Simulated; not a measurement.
# CeS, r2SCAN: a self-consistent calculation at fixed positions

Program: an electronic-structure code (development build), plane waves with its own PAW datasets. The cell is a known structure type with other elements put in, then strained and with its atoms displaced. It was generated, and needn't be a real material.

## Input

Lengths are in Å, energies in eV and positions fractional. Keys for the starting density, mixing and convergence are left out.

```yaml
crystal:
  lattice:
    - [0.032799, 2.860661, 2.854839]
    - [2.81926, 0.049941, 2.837696]
    - [2.799326, 2.823585, 0.069875]
  atoms:
    - { symbol: Ce, position: [0.054286, 0.932596, 0.997925], spin: 1.0 }
    - { symbol: S, position: [0.58098, 0.50232, 0.478923] }
kpoints:
  mp_grid: { grid: [6, 6, 6], shift: [0.0, 0.0, 0.0] }
magnetization:
  spin_polarized: true
scf:
  occupations: { method: methfessel_paxton, width: 0.021 }
hamiltonian:
  pseudopotentials: { kind: paw }
  xc: r2scan
basis:
  ecutwfc: 500
```

## Result

- Free energy: -7499.6592 eV per cell, -3749.8296 eV per atom (its zero depends on the PAW datasets)
- Energy extrapolated to zero smearing: -7499.6592 eV per cell
- Valence electrons: 18
- k-points at the start of the run: 112
- Spin: collinear
- Total spin moment of the cell: about 1.0 μB

Electrons near each atom are the smooth valence density's integral over a sphere (radii in Å: Ce 1.40, S 1.32). The spheres may overlap, only waves up to 11 Å⁻¹ are summed, and the values aren't ionic charges. The spin moments are the program's own, from other spheres that don't overlap.

| Atom | Electrons | Spin moment, μB |
|---|---|---|
| Ce 1 | 9.50 | 0.86 |
| S 2 | 5.64 | -0.01 |

Long-wave Fourier components of the smooth valence density, as the integral over the cell of the density times exp(-iG·r), in electrons:

| h k l | d, Å | Re | Im |
|---|---|---|---|
| 1 1 1 | 3.300 | 2.44 | 1.72 |
| 1 0 0 | 3.249 | 2.26 | -0.25 |
| 0 1 0 | 3.223 | 1.70 | 2.19 |
| 0 0 1 | 3.192 | 2.14 | -0.33 |
| 1 0 1 | 2.816 | 6.12 | -2.20 |
| 1 1 0 | 2.810 | 6.11 | -0.86 |
| 0 1 1 | 2.792 | 5.98 | 1.98 |
| 2 1 1 | 2.021 | 2.04 | -1.07 |
| 1 2 1 | 2.000 | 2.03 | 0.39 |
| 1 1 2 | 1.987 | 2.24 | -0.06 |
| 1 -1 0 | 1.979 | 1.74 | -1.37 |
| 1 0 -1 | 1.962 | 1.87 | -0.92 |
| 0 1 -1 | 1.959 | 1.99 | 0.43 |
| 2 2 1 | 1.718 | 0.45 | 0.30 |

This state isn't known to be the ground state. An open f shell has many self-consistent states, and a run often ends in a higher one.
